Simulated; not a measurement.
# PuSn3, r2SCAN +U with spin-orbit coupling: a self-consistent calculation at fixed positions

Program: an electronic-structure code (development build), plane waves with its own PAW datasets. The cell matches entry 1537745 of the Crystallography Open Database, at 1.011 times its volume per atom.

## Input

Lengths are in Å, energies in eV and positions fractional. Keys for the starting density, mixing and convergence are left out.

```yaml
crystal:
  lattice:
    - [4.646906, 0.0, 0.0]
    - [0.0, 4.646906, 0.0]
    - [0.0, 0.0, 4.646906]
  atoms:
    - { symbol: Pu, position: [0.0, 0.0, 0.0] }
    - { symbol: Sn, position: [0.0, 0.5, 0.5] }
    - { symbol: Sn, position: [0.5, 0.0, 0.5] }
    - { symbol: Sn, position: [0.5, 0.5, 0.0] }
kpoints:
  mp_grid: { grid: [4, 4, 4], shift: [0.5, 0.5, 0.5] }
magnetization:
  noncollinear: true
  spin_orbit: true
scf:
  occupations: { method: fermi_dirac }
hamiltonian:
  pseudopotentials: { kind: paw_fr }
  xc: r2scan
  hubbard:
    projectors: all-electron-ortho-atomic
    sites: [{ species: Pu, l: f, u_eff: 5.54 }]
basis:
  ecutwfc: 500
```

## Result

- Free energy: -33133.6895 eV per cell, -8283.4224 eV per atom (its zero depends on the PAW datasets)
- Energy extrapolated to zero smearing: -33133.6528 eV per cell
- Valence electrons: 58
- k-points at the start of the run: 4
- Spin: spinor wavefunctions, with every site's spin moment under 0.01 μB

Electrons near each atom are the smooth valence density's integral over a sphere (radii in Å: Pu 1.40, Sn 1.40). The spheres may overlap, only waves up to 11 Å⁻¹ are summed, and the values aren't ionic charges.

| Atom | Electrons |
|---|---|
| Pu 1 | 13.34 |
| Sn 2 | 12.27 |
| Sn 3 | 12.27 |
| Sn 4 | 12.27 |

Eigenvalues of the Hubbard occupation matrices (spin and orbital together):

- Pu 1 5f: 0.00 0.00 0.01 0.01 0.01 0.01 0.01 0.01 0.91 0.91 0.92 0.92 0.92 0.92

Long-wave Fourier components of the smooth valence density, as the integral over the cell of the density times exp(-iG·r), in electrons:

| h k l | d, Å | Re | Im |
|---|---|---|---|
| 0 0 1 | 4.647 | 0.47 | 0.00 |
| 0 1 0 | 4.647 | 0.47 | 0.00 |
| 1 0 0 | 4.647 | 0.47 | 0.00 |
| 0 1 1 | 3.286 | -0.48 | 0.00 |
| 0 1 -1 | 3.286 | -0.48 | 0.00 |
| 1 0 1 | 3.286 | -0.48 | 0.00 |
| 1 0 -1 | 3.286 | -0.48 | 0.00 |
| 1 1 0 | 3.286 | -0.48 | 0.00 |
| 1 -1 0 | 3.286 | -0.48 | 0.00 |
| 1 1 1 | 2.683 | 28.4 | 0.00 |
| 1 1 -1 | 2.683 | 28.4 | 0.00 |
| 1 -1 1 | 2.683 | 28.4 | 0.00 |
| 1 -1 -1 | 2.683 | 28.4 | 0.00 |
| 0 0 2 | 2.324 | 23.8 | 0.00 |

A later search on this cell and these settings reached a lower state, so the state above isn't the ground state. An open f shell has many self-consistent states, and a run often ends in a higher one.
